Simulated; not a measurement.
# Cu2Zr, LDA: a self-consistent calculation at fixed positions

Program: an electronic-structure code (development build), plane waves with its own PAW datasets. The cell is a crystal's, with a point defect. It was generated, and needn't be a real material.

## Input

Lengths are in Å, energies in eV and positions fractional. Keys for the starting density, mixing and convergence are left out.

```yaml
crystal:
  lattice:
    - [-0.045223, 3.073378, 3.268221]
    - [3.069115, -0.016489, 3.239487]
    - [3.042759, 3.018286, 0.009868]
  atoms:
    - { symbol: Cu, position: [0.195065, 0.318507, 0.235513] }
    - { symbol: Cu, position: [0.765134, 0.769043, 0.674259] }
    - { symbol: Zr, position: [0.463794, 0.47359, 0.519016] }
kpoints:
  mp_grid: { grid: [5, 5, 5], shift: [0.0, 0.0, 0.5] }
magnetization:
  spin_polarized: false
scf:
  occupations: { method: fermi_dirac }
  lower_state_search: "off"
hamiltonian:
  pseudopotentials: { kind: paw }
  xc: lda
basis:
  ecutwfc: 420
```

## Result

- Free energy: -17186.7834 eV per cell, -5728.9278 eV per atom (its zero depends on the PAW datasets)
- Energy extrapolated to zero smearing: -17186.7405 eV per cell
- Valence electrons: 50
- k-points at the start of the run: 63
- Spin: not polarised

Electrons near each atom are the smooth valence density's integral over a sphere (radii in Å: Cu 1.40, Zr 1.40). The spheres may overlap, only waves up to 11 Å⁻¹ are summed, and the values aren't ionic charges.

| Atom | Electrons |
|---|---|
| Cu 1 | 18.54 |
| Cu 2 | 18.53 |
| Zr 3 | 10.07 |

Long-wave Fourier components of the smooth valence density, as its integral over the cell times exp(-iG·r), in electrons:

| h k l | d, Å | Re | Im |
|---|---|---|---|
| 1 0 0 | 3.658 | -0.09 | -0.75 |
| 0 1 0 | 3.614 | -11.6 | 0.15 |
| 1 1 1 | 3.585 | -2.75 | -1.36 |
| 0 0 1 | 3.570 | -12.6 | -0.83 |
| 1 1 0 | 3.249 | -23.8 | 7.00 |
| 0 1 1 | 3.078 | -21.6 | 0.05 |
| 1 0 1 | 3.053 | -20.9 | -11.0 |
| 1 0 -1 | 2.241 | 26.0 | -2.25 |
| 2 1 1 | 2.239 | 27.1 | 8.11 |
| 1 2 1 | 2.228 | 26.8 | -1.69 |
| 0 1 -1 | 2.212 | 24.4 | -11.8 |
| 1 -1 0 | 2.193 | 24.6 | 9.03 |
| 1 1 2 | 2.143 | 24.4 | 9.74 |
| 2 1 0 | 1.952 | -8.64 | -1.62 |

This state isn't known to be the ground state.
